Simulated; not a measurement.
# PdSnHf, PBE: a self-consistent calculation at fixed positions

Program: an electronic-structure code (development build), plane waves with its own PAW datasets. The cell is a known structure type with other elements put in, at an estimated volume. It was generated, and needn't be a real material.

## Input

Lengths are in Å, energies in eV and positions fractional. Keys for the starting density, mixing and convergence are left out.

```yaml
crystal:
  lattice:
    - [0.0, 3.137797, 3.137797]
    - [3.137797, 0.0, 3.137797]
    - [3.137797, 3.137797, 0.0]
  atoms:
    - { symbol: Pd, position: [0.5, 0.5, 0.5] }
    - { symbol: Sn, position: [0.0, 0.0, 0.0] }
    - { symbol: Hf, position: [0.25, 0.25, 0.25] }
kpoints:
  mp_grid: { grid: [5, 5, 5], shift: [0.0, 0.0, 0.0] }
magnetization:
  spin_polarized: false
scf:
  occupations: { method: fermi_dirac, width: 0.0108 }
  lower_state_search: "off"
hamiltonian:
  pseudopotentials: { kind: paw }
  xc: pbe
basis:
  ecutwfc: 420
```

## Result

- Free energy: -28718.2421 eV per cell, -9572.7474 eV per atom (its zero depends on the PAW datasets)
- Energy extrapolated to zero smearing: -28718.2409 eV per cell
- Valence electrons: 58
- k-points at the start of the run: 10
- Spin: not polarised

Electrons near each atom are the smooth valence density's integral over a sphere (radii in Å: Pd 1.40, Sn 1.40, Hf 1.40). The spheres may overlap, only waves up to 11 Å⁻¹ are summed, and the values aren't ionic charges.

| Atom | Electrons |
|---|---|
| Pd 1 | 17.41 |
| Sn 2 | 12.59 |
| Hf 3 | 24.25 |

Long-wave Fourier components of the smooth valence density, as its integral over the cell times exp(-iG·r), in electrons:

| h k l | d, Å | Re | Im |
|---|---|---|---|
| 0 0 1 | 3.623 | -3.79 | -19.3 |
| 0 1 0 | 3.623 | -3.79 | -19.3 |
| 1 0 0 | 3.623 | -3.79 | -19.3 |
| 1 1 1 | 3.623 | -3.79 | 19.3 |
| 0 1 1 | 3.138 | 2.62 | 0.00 |
| 1 0 1 | 3.138 | 2.62 | 0.00 |
| 1 1 0 | 3.138 | 2.62 | 0.00 |
| 0 1 -1 | 2.219 | 28.1 | 0.00 |
| 1 0 -1 | 2.219 | 28.1 | 0.00 |
| 1 1 2 | 2.219 | 28.1 | 0.00 |
| 1 2 1 | 2.219 | 28.1 | 0.00 |
| 1 -1 0 | 2.219 | 28.1 | 0.00 |
| 2 1 1 | 2.219 | 28.1 | 0.00 |
| 0 1 2 | 1.892 | -1.95 | 11.3 |

This state isn't known to be the ground state.
